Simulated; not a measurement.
# Y2Mn2O6, r2SCAN: a self-consistent calculation at fixed positions

Program: an electronic-structure code (development build), plane waves with its own PAW datasets. The cell is disordered. It was generated, and needn't be a real material.

## Input

Lengths are in Å, energies in eV and positions fractional. Keys for the starting density, mixing and convergence are left out.

```yaml
crystal:
  lattice:
    - [4.267658, -0.638679, -0.340999]
    - [0.871766, 5.762164, 0.290064]
    - [-0.949508, -0.320701, 5.422225]
  atoms:
    - { symbol: "Y", position: [0.055546, 0.79797, 0.716173] }
    - { symbol: "Y", position: [0.686887, 0.294589, 0.662616] }
    - { symbol: Mn, position: [0.089985, 0.439945, 0.324587] }
    - { symbol: Mn, position: [0.542951, 0.640772, 0.15457] }
    - { symbol: O, position: [0.249723, 0.408717, 0.871294] }
    - { symbol: O, position: [0.483379, 0.87858, 0.480822] }
    - { symbol: O, position: [0.348111, 0.981157, 0.183524] }
    - { symbol: O, position: [0.933398, 0.88084, 0.139864] }
    - { symbol: O, position: [0.595343, 0.9662, 0.924518] }
    - { symbol: O, position: [0.031747, 0.149856, 0.056496] }
kpoints:
  mp_grid: { grid: [4, 3, 4], shift: [0.0, 0.0, 0.0] }
magnetization:
  spin_polarized: false
scf:
  occupations: { method: fermi_dirac }
  lower_state_search: "off"
hamiltonian:
  pseudopotentials: { kind: paw }
  xc: r2scan
basis:
  ecutwfc: 500
```

## Result

- Free energy: -18922.1795 eV per cell, -1892.2179 eV per atom (its zero depends on the PAW datasets)
- Energy extrapolated to zero smearing: -18922.0137 eV per cell
- Valence electrons: 88
- k-points at the start of the run: 26
- Spin: not polarised

Electrons near each atom are the smooth valence density's integral over a sphere (radii in Å: Y 1.40, Mn 1.40, O 0.95). The spheres may overlap, only waves up to 11 Å⁻¹ are summed, and the values aren't ionic charges.

| Atom | Electrons |
|---|---|
| Y 1 | 8.74 |
| Y 2 | 8.75 |
| Mn 3 | 14.21 |
| Mn 4 | 14.31 |
| O 5 | 5.53 |
| O 6 | 5.53 |
| O 7 | 5.45 |
| O 8 | 5.47 |
| O 9 | 5.54 |
| O 10 | 5.52 |

Long-wave Fourier components of the smooth valence density, as its integral over the cell times exp(-iG·r), in electrons:

| h k l | d, Å | Re | Im |
|---|---|---|---|
| 0 1 0 | 5.831 | -3.36 | 7.21 |
| 0 0 1 | 5.351 | 9.43 | -12.7 |
| 1 0 0 | 4.203 | -0.30 | -5.01 |
| 0 1 -1 | 4.015 | -0.20 | -3.74 |
| 0 1 1 | 3.874 | 12.8 | 10.2 |
| 1 0 -1 | 3.772 | 2.67 | -0.27 |
| 1 -1 0 | 3.427 | -2.22 | 14.3 |
| 1 1 0 | 3.392 | -5.62 | -4.48 |
| 1 1 -1 | 3.190 | 20.2 | -13.0 |
| 1 -1 -1 | 3.145 | 3.29 | 12.4 |
| 1 0 1 | 2.978 | -7.87 | 0.43 |
| 0 2 0 | 2.916 | 6.12 | 13.9 |
| 1 -1 1 | 2.682 | 27.0 | -0.58 |
| 0 0 2 | 2.676 | -9.66 | -7.98 |

This state isn't known to be the ground state.
